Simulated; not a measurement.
# Tl2HgSnS4, PBE with spin-orbit coupling: a self-consistent calculation at fixed positions

Program: an electronic-structure code (development build), plane waves with its own PAW datasets. The cell is a known structure type with other elements put in, then strained and with its atoms displaced. It was generated, and needn't be a real material.

## Input

Lengths are in Å, energies in eV and positions fractional. Keys for the starting density, mixing and convergence are left out.

```yaml
crystal:
  lattice:
    - [-4.108762, 3.964301, 3.517314]
    - [3.878434, -3.90114, 3.172977]
    - [3.891658, 3.684036, -3.44321]
  atoms:
    - { symbol: Tl, position: [0.507952, 0.989394, 0.485232] }
    - { symbol: Tl, position: [0.994453, 0.481149, 0.503415] }
    - { symbol: Hg, position: [0.492464, 0.480107, 0.019737] }
    - { symbol: Sn, position: [0.010886, 0.01367, 0.027331] }
    - { symbol: S, position: [0.437269, 0.433267, 0.35407] }
    - { symbol: S, position: [0.572263, 0.931847, 0.007976] }
    - { symbol: S, position: [0.088708, 0.063488, 0.643974] }
    - { symbol: S, position: [0.922892, 0.563187, 0.997126] }
kpoints:
  mp_grid: { grid: [4, 4, 4], shift: [0.0, 0.5, 0.0] }
magnetization:
  noncollinear: true
  spin_orbit: true
scf:
  occupations: { method: fermi_dirac, width: 0.0622 }
hamiltonian:
  pseudopotentials: { kind: paw_fr }
  xc: pbe
basis:
  ecutwfc: 420
```

## Result

- Free energy: -46449.7827 eV per cell, -5806.2228 eV per atom (its zero depends on the PAW datasets)
- Energy extrapolated to zero smearing: -46449.7800 eV per cell
- Valence electrons: 84
- k-points at the start of the run: 32
- Spin: spinor wavefunctions, with every site's spin moment under 0.01 μB

Electrons near each atom are the smooth valence density's integral over a sphere (radii in Å: Tl 1.40, Hg 1.40, Sn 1.40, S 1.32). The spheres may overlap, only waves up to 11 Å⁻¹ are summed, and the values aren't ionic charges.

| Atom | Electrons |
|---|---|
| Tl 1 | 11.18 |
| Tl 2 | 11.18 |
| Hg 3 | 18.70 |
| Sn 4 | 12.13 |
| S 5 | 5.37 |
| S 6 | 5.15 |
| S 7 | 5.21 |
| S 8 | 5.17 |

Long-wave Fourier components of the smooth valence density, as its integral over the cell times exp(-iG·r), in electrons:

| h k l | d, Å | Re | Im |
|---|---|---|---|
| 1 -1 0 | 5.596 | 11.0 | 0.09 |
| 0 0 1 | 5.295 | 10.9 | -4.88 |
| 1 0 -1 | 5.238 | -6.05 | -3.72 |
| 1 0 0 | 5.068 | -5.98 | -0.71 |
| 0 1 -1 | 4.987 | -5.34 | -1.90 |
| 0 1 0 | 4.895 | -5.44 | -3.45 |
| 1 -1 -1 | 3.874 | 31.7 | 0.54 |
| 1 -1 1 | 3.819 | 32.5 | -5.10 |
| 1 1 -1 | 3.339 | 24.3 | 5.03 |
| 2 -1 -1 | 3.218 | -4.57 | -6.35 |
| 2 -1 0 | 3.163 | -5.11 | -9.42 |
| 1 0 -2 | 3.082 | -3.65 | 8.25 |
| 1 -2 1 | 3.046 | -3.18 | 12.5 |
| 1 -2 0 | 3.037 | -4.00 | 10.2 |

This state isn't known to be the ground state.
